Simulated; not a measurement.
# Cr3Dy, PBE: a self-consistent calculation at fixed positions

Program: an electronic-structure code (development build), plane waves with its own PAW datasets. The cell is a known structure type with other elements put in, at an estimated volume. It was generated, and needn't be a real material.

## Input

Lengths are in Å, energies in eV and positions fractional. Keys for the starting density, mixing and convergence are left out.

```yaml
crystal:
  lattice:
    - [3.90574733, 0.0, 0.0]
    - [0.0, 3.90574733, 0.0]
    - [0.0, 0.0, 3.90574733]
  atoms:
    - { symbol: Cr, position: [0.0, 0.5, 0.5], spin: 3.0 }
    - { symbol: Cr, position: [0.5, 0.0, 0.5], spin: 3.0 }
    - { symbol: Cr, position: [0.5, 0.5, 0.0], spin: 3.0 }
    - { symbol: Dy, position: [0.0, 0.0, 0.0], spin: 5.0 }
kpoints:
  mp_grid: { grid: [5, 5, 5], shift: [0.5, 0.5, 0.5] }
magnetization:
  spin_polarized: true
scf:
  occupations: { method: fermi_dirac }
hamiltonian:
  pseudopotentials: { kind: paw }
  xc: pbe
basis:
  ecutwfc: 420
```

## Result

- Free energy: -20735.4444 eV per cell, -5183.8611 eV per atom (its zero depends on the PAW datasets)
- Energy extrapolated to zero smearing: -20735.2987 eV per cell
- Valence electrons: 62
- k-points at the start of the run: 63 (the crystal's symmetry wasn't imposed)
- Spin: collinear
- Total spin moment of the cell: about 2.5 μB

Electrons near each atom are the smooth valence density's integral over a sphere (radii in Å: Cr 1.40, Dy 1.40). The spheres may overlap, only waves up to 11 Å⁻¹ are summed, and the values aren't ionic charges. The spin moments are the program's own, from other spheres that don't overlap.

| Atom | Electrons | Spin moment, μB |
|---|---|---|
| Cr 1 | 13.52 | -2.17 |
| Cr 2 | 13.52 | -2.17 |
| Cr 3 | 13.52 | 2.19 |
| Dy 4 | 18.39 | 4.80 |

Long-wave Fourier components of the smooth valence density, as its integral over the cell times exp(-iG·r), in electrons:

| h k l | d, Å | Re | Im |
|---|---|---|---|
| 0 0 1 | 3.906 | 3.93 | 0.00 |
| 0 1 0 | 3.906 | 3.95 | 0.00 |
| 1 0 0 | 3.906 | 3.95 | 0.00 |
| 0 1 1 | 2.762 | 2.94 | 0.00 |
| 0 1 -1 | 2.762 | 2.94 | 0.00 |
| 1 0 1 | 2.762 | 2.94 | 0.00 |
| 1 0 -1 | 2.762 | 2.94 | 0.00 |
| 1 1 0 | 2.762 | 2.97 | 0.00 |
| 1 -1 0 | 2.762 | 2.97 | 0.00 |
| 1 1 1 | 2.255 | 32.0 | 0.00 |
| 1 1 -1 | 2.255 | 32.0 | 0.00 |
| 1 -1 1 | 2.255 | 32.0 | 0.00 |
| 1 -1 -1 | 2.255 | 32.0 | 0.00 |
| 0 0 2 | 1.953 | 27.5 | 0.00 |

This state isn't known to be the ground state. An open f shell has many self-consistent states, and a run often ends in a higher one.
